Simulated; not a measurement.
# Ho2O2Cl2, PBE with spin-orbit coupling: a self-consistent calculation at fixed positions

Program: an electronic-structure code (development build), plane waves with its own PAW datasets. The cell is a known structure type with other elements put in, at an estimated volume. It was generated, and needn't be a real material.

## Input

Lengths are in Å, energies in eV and positions fractional. Keys for the starting density, mixing and convergence are left out.

```yaml
crystal:
  lattice:
    - [3.879449, 0.0, 0.0]
    - [0.0, 3.879449, 0.0]
    - [0.0, 0.0, 7.358109]
  atoms:
    - { symbol: Ho, position: [0.0, 0.5, 0.16], spin: 4, spin_axis: [1.0, 0.0, 0.0] }
    - { symbol: Ho, position: [0.5, 0.0, 0.84], spin: 4, spin_axis: [1.0, 0.0, 0.0] }
    - { symbol: O, position: [0.0, 0.0, 0.0] }
    - { symbol: O, position: [0.5, 0.5, 0.0] }
    - { symbol: Cl, position: [0.0, 0.5, 0.64] }
    - { symbol: Cl, position: [0.5, 0.0, 0.36] }
kpoints:
  mp_grid: { grid: [5, 5, 3], shift: [0.0, 0.0, 0.0] }
magnetization:
  noncollinear: true
  spin_orbit: true
scf:
  occupations: { method: cold, width: 0.2396 }
hamiltonian:
  pseudopotentials: { kind: paw_fr }
  xc: pbe
basis:
  ecutwfc: 420
```

## Result

- Free energy: -25970.9450 eV per cell, -4328.4908 eV per atom (its zero depends on the PAW datasets)
- Energy extrapolated to zero smearing: -25970.9450 eV per cell
- Valence electrons: 68
- k-points at the start of the run: 18
- Spin: spinor wavefunctions
- Total spin moment of the cell: about (7.6, 0.0, 0.0) μB

Electrons near each atom are the smooth valence density's integral over a sphere (radii in Å: Ho 1.40, O 0.95, Cl 1.28). The spheres may overlap, only waves up to 11 Å⁻¹ are summed, and the values aren't ionic charges. The spin moments are the program's own, under a smooth weight round each atom that overlaps its neighbours', so an atom can show some of a neighbour's spin and they needn't add up to the total.

| Atom | Electrons | Spin moment (x, y, z), μB |
|---|---|---|
| Ho 1 | 18.82 | 3.56, 0.00, 0.00 |
| Ho 2 | 18.82 | 3.56, 0.00, 0.00 |
| O 3 | 5.73 | 0.18, 0.00, 0.00 |
| O 4 | 5.73 | 0.18, 0.00, 0.00 |
| Cl 5 | 6.21 | 0.02, 0.00, 0.00 |
| Cl 6 | 6.21 | 0.02, 0.00, 0.00 |

Long-wave Fourier components of the smooth valence density, as its integral over the cell times exp(-iG·r), in electrons:

| h k l | d, Å | Re | Im |
|---|---|---|---|
| 0 0 1 | 7.358 | 24.0 | 0.00 |
| 0 0 2 | 3.679 | -4.33 | 0.00 |
| 0 1 1 | 3.432 | 0.00 | 18.1 |
| 0 1 -1 | 3.432 | 0.00 | -18.1 |
| 1 0 1 | 3.432 | 0.00 | -18.1 |
| 1 0 -1 | 3.432 | 0.00 | 18.1 |
| 1 1 0 | 2.743 | -22.7 | 0.00 |
| 1 -1 0 | 2.743 | -22.7 | 0.00 |
| 0 1 2 | 2.670 | 0.00 | 28.1 |
| 0 1 -2 | 2.670 | 0.00 | -28.1 |
| 1 0 2 | 2.670 | 0.00 | -28.1 |
| 1 0 -2 | 2.670 | 0.00 | 28.1 |
| 1 1 1 | 2.570 | -1.27 | 0.00 |
| 1 1 -1 | 2.570 | -1.27 | 0.00 |

This state isn't known to be the ground state. An open f shell has many self-consistent states, and a run often ends in a higher one.
